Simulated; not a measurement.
# Hg4S4Pd6, PBE: a self-consistent calculation at fixed positions

Program: an electronic-structure code (development build), plane waves with its own PAW datasets. The cell is a known structure type with other elements put in, then strained and with its atoms displaced. It was generated, and needn't be a real material.

## Input

Lengths are in Å, energies in eV and positions fractional. Keys for the starting density, mixing and convergence are left out.

```yaml
crystal:
  lattice:
    - [7.751925, -0.030349, -0.135858]
    - [-0.020957, 5.481032, -0.037253]
    - [-0.099809, -0.039632, 6.077405]
  atoms:
    - { symbol: Hg, position: [0.294998, 0.734547, 0.838074] }
    - { symbol: Hg, position: [0.74146, 0.239174, 0.141662] }
    - { symbol: Hg, position: [0.299083, 0.300727, 0.284938] }
    - { symbol: Hg, position: [0.752258, 0.759474, 0.740856] }
    - { symbol: S, position: [0.972394, 0.26572, 0.654804] }
    - { symbol: S, position: [0.571505, 0.224629, 0.649498] }
    - { symbol: S, position: [0.475918, 0.764397, 0.344375] }
    - { symbol: S, position: [0.071739, 0.738837, 0.325431] }
    - { symbol: Pd, position: [0.249999, 0.26133, 0.785064] }
    - { symbol: Pd, position: [0.752708, 0.736419, 0.203343] }
    - { symbol: Pd, position: [0.010338, 0.973554, 0.004513] }
    - { symbol: Pd, position: [0.48378, 0.516323, 0.041903] }
    - { symbol: Pd, position: [0.568394, 0.954337, 0.001311] }
    - { symbol: Pd, position: [0.000743, 0.518314, 0.023055] }
kpoints:
  mp_grid: { grid: [3, 4, 3], shift: [0.0, 0.5, 0.0] }
magnetization:
  spin_polarized: false
scf:
  occupations: { method: fermi_dirac }
  lower_state_search: "off"
hamiltonian:
  pseudopotentials: { kind: paw }
  xc: pbe
basis:
  ecutwfc: 420
```

## Result

- Free energy: -100692.8240 eV per cell, -7192.3446 eV per atom (its zero depends on the PAW datasets)
- Energy extrapolated to zero smearing: -100692.7098 eV per cell
- Valence electrons: 212
- k-points at the start of the run: 18
- Spin: not polarised

Electrons near each atom are the smooth valence density's integral over a sphere (radii in Å: Hg 1.40, S 1.32, Pd 1.40). The spheres may overlap, only waves up to 11 Å⁻¹ are summed, and the values aren't ionic charges.

| Atom | Electrons |
|---|---|
| Hg 1 | 18.93 |
| Hg 2 | 19.04 |
| Hg 3 | 18.59 |
| Hg 4 | 18.64 |
| S 5 | 5.21 |
| S 6 | 5.07 |
| S 7 | 5.39 |
| S 8 | 5.34 |
| Pd 9 | 17.39 |
| Pd 10 | 17.82 |
| Pd 11 | 17.43 |
| Pd 12 | 18.04 |
| Pd 13 | 18.23 |
| Pd 14 | 17.59 |

Long-wave Fourier components of the smooth valence density, as its integral over the cell times exp(-iG·r), in electrons:

| h k l | d, Å | Re | Im |
|---|---|---|---|
| 1 0 0 | 7.748 | -9.61 | 5.79 |
| 0 0 1 | 6.074 | 76.3 | -5.47 |
| 0 1 0 | 5.481 | -7.56 | 11.2 |
| 1 0 -1 | 4.861 | -18.3 | 5.50 |
| 1 0 1 | 4.703 | 19.1 | 12.4 |
| 1 -1 0 | 4.492 | 26.8 | 15.2 |
| 1 1 0 | 4.457 | -23.0 | 14.4 |
| 0 1 -1 | 4.097 | 13.7 | 2.57 |
| 0 1 1 | 4.042 | -13.5 | 20.3 |
| 2 0 0 | 3.874 | -20.7 | 2.96 |
| 1 1 -1 | 3.647 | 1.99 | 7.37 |
| 1 -1 -1 | 3.627 | -0.99 | 10.3 |
| 1 -1 1 | 3.597 | -14.8 | 7.26 |
| 1 1 1 | 3.542 | 20.4 | -1.32 |

This state isn't known to be the ground state.
